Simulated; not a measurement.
# Eu2Re2O12Ba4, r2SCAN: a self-consistent calculation at fixed positions

Program: an electronic-structure code (development build), plane waves with its own PAW datasets. The cell is a slab in vacuum. It was generated, and needn't be a real material.

## Input

Lengths are in Å, energies in eV and positions fractional. Keys for the starting density, mixing and convergence are left out.

```yaml
crystal:
  lattice:
    - [6.142798, 0.0, 0.0]
    - [3.199967, 4.998971, 0.0]
    - [0.0, 0.0, 25.9955397]
  atoms:
    - { symbol: Eu, position: [0.294006, 0.311228, 0.43061203], spin: 7.0 }
    - { symbol: Eu, position: [0.925782, 0.030287, 0.62228907], spin: 7.0 }
    - { symbol: Re, position: [0.935478, 0.9765, 0.32697917], spin: 2.0 }
    - { symbol: Re, position: [0.597265, 0.690315, 0.52571767], spin: 2.0 }
    - { symbol: O, position: [0.122565, 0.15269, 0.37641481], spin: 0.0 }
    - { symbol: O, position: [0.773059, 0.825476, 0.57208967], spin: 0.0 }
    - { symbol: O, position: [0.61567, 0.14704, 0.3723185], spin: 0.0 }
    - { symbol: O, position: [0.250751, 0.862818, 0.57926447], spin: 0.0 }
    - { symbol: O, position: [0.451934, 0.492363, 0.47484597], spin: 0.0 }
    - { symbol: O, position: [0.07296, 0.188097, 0.66930288], spin: 0.0 }
    - { symbol: O, position: [0.946325, 0.472596, 0.47166273], spin: 0.0 }
    - { symbol: O, position: [0.577774, 0.20349, 0.67302083], spin: 0.0 }
    - { symbol: O, position: [0.107794, 0.653081, 0.37738182], spin: 0.0 }
    - { symbol: O, position: [0.778834, 0.359343, 0.56968191], spin: 0.0 }
    - { symbol: O, position: [0.465387, 0.972648, 0.47534785], spin: 0.0 }
    - { symbol: O, position: [0.085867, 0.70527, 0.66728208], spin: 0.0 }
    - { symbol: Ba, position: [0.942773, 0.990859, 0.47195041], spin: 0.0 }
    - { symbol: Ba, position: [0.590573, 0.686235, 0.66587104], spin: 0.0 }
    - { symbol: Ba, position: [0.639793, 0.648619, 0.37686666], spin: 0.0 }
    - { symbol: Ba, position: [0.243519, 0.38285, 0.5681927], spin: 0.0 }
kpoints:
  mp_grid: { grid: [4, 4, 1], shift: [0.5, 0.0, 0.0] }
magnetization:
  spin_polarized: true
scf:
  occupations: { method: methfessel_paxton, width: 0.0146 }
hamiltonian:
  pseudopotentials: { kind: paw }
  xc: r2scan
efield:
  axis: 3
  dipole_correction: true
  amplitude: 0.202
basis:
  ecutwfc: 500
```

## Result

- Free energy: -70008.6289 eV per cell, -3500.4314 eV per atom (its zero depends on the PAW datasets)
- Energy extrapolated to zero smearing: -70008.6289 eV per cell
- Valence electrons: 176
- k-points at the start of the run: 8
- Spin: collinear
- Total spin moment of the cell: about 16.0 μB

Electrons near each atom are the smooth valence density's integral over a sphere (radii in Å: Eu 1.40, Re 1.40, O 0.95, Ba 1.40). The spheres may overlap, only waves up to 11 Å⁻¹ are summed, and the values aren't ionic charges. The spin moments are the program's own, from other spheres that don't overlap.

| Atom | Electrons | Spin moment, μB |
|---|---|---|
| Eu 1 | 15.29 | 5.77 |
| Eu 2 | 15.50 | 5.47 |
| Re 3 | 13.23 | 1.81 |
| Re 4 | 13.56 | 0.98 |
| O 5 | 5.58 | 0.07 |
| O 6 | 5.68 | 0.06 |
| O 7 | 5.64 | 0.05 |
| O 8 | 5.69 | -0.01 |
| O 9 | 5.68 | -0.01 |
| O 10 | 5.54 | -0.57 |
| O 11 | 5.67 | -0.03 |
| O 12 | 5.42 | -0.79 |
| O 13 | 5.64 | 0.05 |
| O 14 | 5.72 | 0.00 |
| O 15 | 5.80 | 0.01 |
| O 16 | 5.53 | -0.61 |
| Ba 17 | 7.33 | 0.01 |
| Ba 18 | 7.31 | 0.01 |
| Ba 19 | 7.32 | 0.02 |
| Ba 20 | 7.34 | 0.01 |

Long-wave Fourier components of the smooth valence density, as the integral over the cell of the density times exp(-iG·r), in electrons:

| h k l | d, Å | Re | Im |
|---|---|---|---|
| 0 0 1 | 25.995 | -135 | 5.95 |
| 0 0 2 | 12.998 | 45.1 | -4.87 |
| 0 0 3 | 8.665 | 23.8 | -2.41 |
| 0 0 4 | 6.499 | -34.0 | 7.81 |
| 1 1 0 | 5.294 | 8.93 | 4.80 |
| 0 0 5 | 5.199 | 5.32 | -5.24 |
| 1 1 1 | 5.187 | 8.09 | 5.49 |
| 1 1 -1 | 5.187 | -9.72 | -6.03 |
| 1 0 0 | 5.174 | 11.9 | 6.66 |
| 1 0 1 | 5.074 | -8.57 | -4.04 |
| 1 0 -1 | 5.074 | 2.06 | -1.71 |
| 0 1 0 | 4.999 | 13.3 | -0.60 |
| 0 1 1 | 4.909 | -8.44 | -0.39 |
| 0 1 -1 | 4.909 | 0.32 | 0.43 |

This state isn't known to be the ground state.
